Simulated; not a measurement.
# Sn2ZnNa6, a composed functional: a self-consistent calculation at fixed positions

Program: an electronic-structure code (development build), plane waves with its own PAW datasets. The cell is strained, with displaced atoms. It was generated, and needn't be a real material.

## Input

Lengths are in Å, energies in eV and positions fractional. Keys for the starting density, mixing and convergence are left out.

```yaml
crystal:
  lattice:
    - [-0.022753, 5.637716, -0.091352]
    - [4.841977, -2.839803, 0.109221]
    - [1.137519, 0.148512, -9.317157]
  atoms:
    - { symbol: Sn, position: [0.141291, 0.285249, 0.747237] }
    - { symbol: Sn, position: [0.852893, 0.718114, 0.240038] }
    - { symbol: Zn, position: [0.994284, 0.994889, 0.99881] }
    - { symbol: Na, position: [0.470467, 0.947813, 0.724799] }
    - { symbol: Na, position: [0.534952, 0.069869, 0.277281] }
    - { symbol: Na, position: [0.288546, 0.578961, 0.076387] }
    - { symbol: Na, position: [0.710103, 0.409788, 0.927282] }
    - { symbol: Na, position: [0.173301, 0.348166, 0.409988] }
    - { symbol: Na, position: [0.822235, 0.645594, 0.582799] }
kpoints:
  mp_grid: { grid: [3, 3, 1], shift: [0, 0, 0] }
magnetization:
  spin_polarized: false
scf:
  occupations: { method: fermi_dirac }
hamiltonian:
  pseudopotentials: { kind: paw }
  xc:
    exchange: pbe
    correlation: pbe
    exx: { coeff: 0.485, omega: 0.311 }
basis:
  ecutwfc: 420
```

## Result

The hybrid ran on the mesh above. Its free energy and density were then corrected to a 4×4×2 mesh, by adding the change that a PBE run showed between the two meshes.

- Free energy: -24305.2554 eV per cell, -2700.5839 eV per atom (its zero depends on the PAW datasets)
- Valence electrons: 94
- k-points at the start of the run: 5
- Spin: not polarised

Electrons near each atom are the smooth valence density's integral over a sphere (radii in Å: Sn 1.40, Zn 1.40, Na 1.40). The spheres may overlap, only waves up to 11 Å⁻¹ are summed, and the values aren't ionic charges.

| Atom | Electrons |
|---|---|
| Sn 1 | 12.25 |
| Sn 2 | 12.29 |
| Zn 3 | 11.17 |
| Na 4 | 8.26 |
| Na 5 | 8.26 |
| Na 6 | 8.26 |
| Na 7 | 8.25 |
| Na 8 | 8.23 |
| Na 9 | 8.22 |

Long-wave Fourier components of the smooth valence density, as its integral over the cell times exp(-iG·r), in electrons:

| h k l | d, Å | Re | Im |
|---|---|---|---|
| 0 0 1 | 9.328 | 9.91 | -0.36 |
| 1 -1 0 | 4.886 | 12.3 | -0.04 |
| 1 0 0 | 4.835 | 12.3 | 0.97 |
| 0 1 0 | 4.802 | -2.73 | -1.06 |
| 0 0 2 | 4.664 | -10.4 | -1.33 |
| 0 1 1 | 4.471 | 16.4 | 1.37 |
| 1 0 1 | 4.445 | 9.91 | 0.91 |
| 1 -1 -1 | 4.377 | 8.69 | 0.58 |
| 1 -1 1 | 4.281 | -2.43 | -1.09 |
| 1 0 -1 | 4.155 | -2.47 | 0.68 |
| 0 1 -1 | 4.093 | -8.42 | 0.37 |
| 0 1 2 | 3.543 | 7.77 | 1.86 |
| 1 0 2 | 3.504 | 11.7 | 0.12 |
| 1 -1 -2 | 3.420 | 11.2 | 0.49 |

This state isn't known to be the ground state.
